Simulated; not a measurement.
# FeCo, PBE: a self-consistent calculation at fixed positions

Program: an electronic-structure code (development build), plane waves with its own PAW datasets. The cell is a known structure type with other elements put in, at an estimated volume, with no exact symmetry. It was generated, and needn't be a real material.

## Input

Lengths are in Å, energies in eV and positions fractional. Keys for the starting density, mixing and convergence are left out.

```yaml
crystal:
  lattice:
    - [2.74961923, 0.02558188, -0.05497538]
    - [-0.08669449, 2.71795096, 0.08652767]
    - [-0.00851959, 0.03851598, 2.75697845]
  atoms:
    - { symbol: Fe, position: [0.986423414, 0.027232737, 0.00436844], spin: 3.82, spin_axis: [0.33767, -0.88004, 0.33392] }
    - { symbol: Co, position: [0.507723615, 0.491057324, 0.493247423], spin: 2.87, spin_axis: [0.77119, 0.46206, 0.4379] }
kpoints:
  mp_grid: { grid: [7, 7, 6], shift: [0.0, 0.0, 0.5] }
magnetization:
  noncollinear: true
  spin_orbit: false
scf:
  occupations: { method: fermi_dirac }
hamiltonian:
  pseudopotentials: { kind: paw }
  xc: pbe
basis:
  ecutwfc: 420
```

## Result

The moments were held by a constraint that the input above leaves out: spin_locking {"lock_directions": true}.

- Free energy: -9605.9599 eV per cell, -4802.9800 eV per atom (its zero depends on the PAW datasets)
- Energy extrapolated to zero smearing: -9605.8983 eV per cell
- Valence electrons: 33
- k-points at the start of the run: 147
- Spin: spinor wavefunctions
- Total spin moment of the cell: about (1.5, -1.4, 1.1) μB

Electrons near each atom are the smooth valence density's integral over a sphere (radii in Å: Fe 1.40, Co 1.39). The spheres may overlap, only waves up to 11 Å⁻¹ are summed, and the values aren't ionic charges. The spin moments are the program's own, under a smooth weight round each atom that overlaps its neighbours', so an atom can show some of a neighbour's spin and they needn't add up to the total.

| Atom | Electrons | Spin moment (x, y, z), μB |
|---|---|---|
| Fe 1 | 16.29 | 0.70, -1.77, 0.69 |
| Co 2 | 17.35 | 0.81, 0.40, 0.47 |

Long-wave Fourier components of the smooth valence density, as its integral over the cell times exp(-iG·r), in electrons:

| h k l | d, Å | Re | Im |
|---|---|---|---|
| 0 0 1 | 2.754 | -1.16 | -0.81 |
| 1 0 0 | 2.749 | -1.20 | 1.52 |
| 0 1 0 | 2.717 | -1.31 | -2.52 |
| 0 1 1 | 1.980 | 17.5 | -0.70 |
| 1 0 -1 | 1.967 | 17.5 | 0.07 |
| 1 -1 0 | 1.954 | 17.2 | 1.09 |
| 1 0 1 | 1.925 | 17.2 | 0.41 |
| 1 1 0 | 1.911 | 17.1 | -0.61 |
| 0 1 -1 | 1.892 | 16.9 | -1.00 |
| 1 -1 -1 | 1.631 | -1.32 | 3.00 |
| 1 1 1 | 1.583 | -1.17 | -1.09 |
| 1 -1 1 | 1.559 | -1.28 | 1.87 |
| 1 1 -1 | 1.558 | -1.14 | -0.11 |
| 0 0 2 | 1.377 | 11.4 | 0.25 |
